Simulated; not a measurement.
# EuTiO3, PBEsol: a self-consistent calculation at fixed positions

Program: an electronic-structure code (development build), plane waves with its own PAW datasets. The cell is a known structure type with other elements put in, at an estimated volume. It was generated, and needn't be a real material.

## Input

Lengths are in Å, energies in eV and positions fractional. Keys for the starting density, mixing and convergence are left out.

```yaml
crystal:
  lattice:
    - [3.985737, 0.0, 0.0]
    - [0.0, 3.985737, 0.0]
    - [0.0, 0.0, 3.985737]
  atoms:
    - { symbol: Eu, position: [0.0, 0.0, 0.0] }
    - { symbol: Ti, position: [0.5, 0.5, 0.5] }
    - { symbol: O, position: [0.0, 0.5, 0.5] }
    - { symbol: O, position: [0.5, 0.0, 0.5] }
    - { symbol: O, position: [0.5, 0.5, 0.0] }
kpoints:
  mp_grid: { grid: [5, 5, 5], shift: [0.0, 0.0, 0.0] }
magnetization:
  spin_polarized: false
scf:
  occupations: { method: fermi_dirac }
  lower_state_search: "off"
hamiltonian:
  pseudopotentials: { kind: paw }
  xc: pbesol
basis:
  ecutwfc: 420
```

## Result

- Free energy: -12822.6027 eV per cell, -2564.5205 eV per atom (its zero depends on the PAW datasets)
- Energy extrapolated to zero smearing: -12822.1538 eV per cell
- Valence electrons: 47
- k-points at the start of the run: 10
- Spin: not polarised

Electrons near each atom are the smooth valence density's integral over a sphere (radii in Å: Eu 1.40, Ti 1.40, O 0.95). The spheres may overlap, only waves up to 11 Å⁻¹ are summed, and the values aren't ionic charges.

| Atom | Electrons |
|---|---|
| Eu 1 | 14.62 |
| Ti 2 | 11.84 |
| O 3 | 5.67 |
| O 4 | 5.67 |
| O 5 | 5.67 |

Long-wave Fourier components of the smooth valence density, as its integral over the cell times exp(-iG·r), in electrons:

| h k l | d, Å | Re | Im |
|---|---|---|---|
| 0 0 1 | 3.986 | -1.97 | 0.00 |
| 0 1 0 | 3.986 | -1.97 | 0.00 |
| 1 0 0 | 3.986 | -1.97 | 0.00 |
| 0 1 1 | 2.818 | 11.7 | 0.00 |
| 0 1 -1 | 2.818 | 11.7 | 0.00 |
| 1 0 1 | 2.818 | 11.7 | 0.00 |
| 1 0 -1 | 2.818 | 11.7 | 0.00 |
| 1 1 0 | 2.818 | 11.7 | 0.00 |
| 1 -1 0 | 2.818 | 11.7 | 0.00 |
| 1 1 1 | 2.301 | 12.4 | 0.00 |
| 1 1 -1 | 2.301 | 12.4 | 0.00 |
| 1 -1 1 | 2.301 | 12.4 | 0.00 |
| 1 -1 -1 | 2.301 | 12.4 | 0.00 |
| 0 0 2 | 1.993 | 19.6 | 0.00 |

This state isn't known to be the ground state.
